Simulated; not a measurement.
# Cr3Rh3Ho3, r2SCAN: a self-consistent calculation at fixed positions

Program: an electronic-structure code (development build), plane waves with its own PAW datasets. The cell is a known structure type with other elements put in, then strained and with its atoms displaced. It was generated, and needn't be a real material.

## Input

Lengths are in Å, energies in eV and positions fractional. Keys for the starting density, mixing and convergence are left out.

```yaml
crystal:
  lattice:
    - [3.649047, 6.2416, -0.018616]
    - [-3.593742, 6.20967, -0.019321]
    - [0.000352, -0.010947, 3.597209]
  atoms:
    - { symbol: Cr, position: [0.731114, 0.257868, 0.520345] }
    - { symbol: Cr, position: [0.258389, 0.983643, 0.532768] }
    - { symbol: Cr, position: [0.99612, 0.75685, 0.513444] }
    - { symbol: Rh, position: [0.015497, 0.99515, 0.987582] }
    - { symbol: Ho, position: [0.393708, 0.601541, 0.004674] }
    - { symbol: Ho, position: [0.608402, 0.997385, 0.991272] }
    - { symbol: Ho, position: [0.981696, 0.406968, 0.990781] }
    - { symbol: Rh, position: [0.330705, 0.3377, 0.504524] }
    - { symbol: Rh, position: [0.665814, 0.669701, 0.506721] }
kpoints:
  mp_grid: { grid: [3, 3, 5], shift: [0.0, 0.5, 0.0] }
magnetization:
  spin_polarized: false
scf:
  occupations: { method: fermi_dirac }
  lower_state_search: standard
hamiltonian:
  pseudopotentials: { kind: paw }
  xc: r2scan
basis:
  ecutwfc: 500
```

## Result

- Free energy: -63375.4813 eV per cell, -7041.7201 eV per atom (its zero depends on the PAW datasets)
- Energy extrapolated to zero smearing: -63374.8209 eV per cell
- Valence electrons: 156
- k-points at the start of the run: 23
- Spin: not polarised

Electrons near each atom are the smooth valence density's integral over a sphere (radii in Å: Cr 1.40, Rh 1.40, Ho 1.40). The spheres may overlap, only waves up to 11 Å⁻¹ are summed, and the values aren't ionic charges.

| Atom | Electrons |
|---|---|
| Cr 1 | 13.24 |
| Cr 2 | 13.35 |
| Cr 3 | 13.31 |
| Rh 4 | 16.55 |
| Ho 5 | 19.11 |
| Ho 6 | 19.07 |
| Ho 7 | 19.06 |
| Rh 8 | 16.36 |
| Rh 9 | 16.44 |

Long-wave Fourier components of the smooth valence density, as its integral over the cell times exp(-iG·r), in electrons:

| h k l | d, Å | Re | Im |
|---|---|---|---|
| 1 0 0 | 6.285 | -0.09 | 0.94 |
| 0 1 0 | 6.237 | 0.46 | 3.23 |
| 1 1 0 | 6.225 | 3.10 | 0.13 |
| 1 -1 0 | 3.621 | 4.38 | 8.08 |
| 2 1 0 | 3.615 | 5.58 | -17.0 |
| 0 0 1 | 3.597 | 2.01 | 7.48 |
| 1 2 0 | 3.587 | 7.93 | 10.9 |
| 2 0 0 | 3.142 | 9.86 | -0.08 |
| 1 0 -1 | 3.126 | 6.27 | -1.09 |
| 1 1 -1 | 3.123 | 2.99 | -1.88 |
| 0 1 -1 | 3.120 | 3.29 | -2.94 |
| 0 2 0 | 3.118 | 13.7 | 4.88 |
| 1 0 1 | 3.118 | 5.97 | 2.03 |
| 2 2 0 | 3.113 | 9.79 | 0.52 |

This state isn't known to be the ground state.
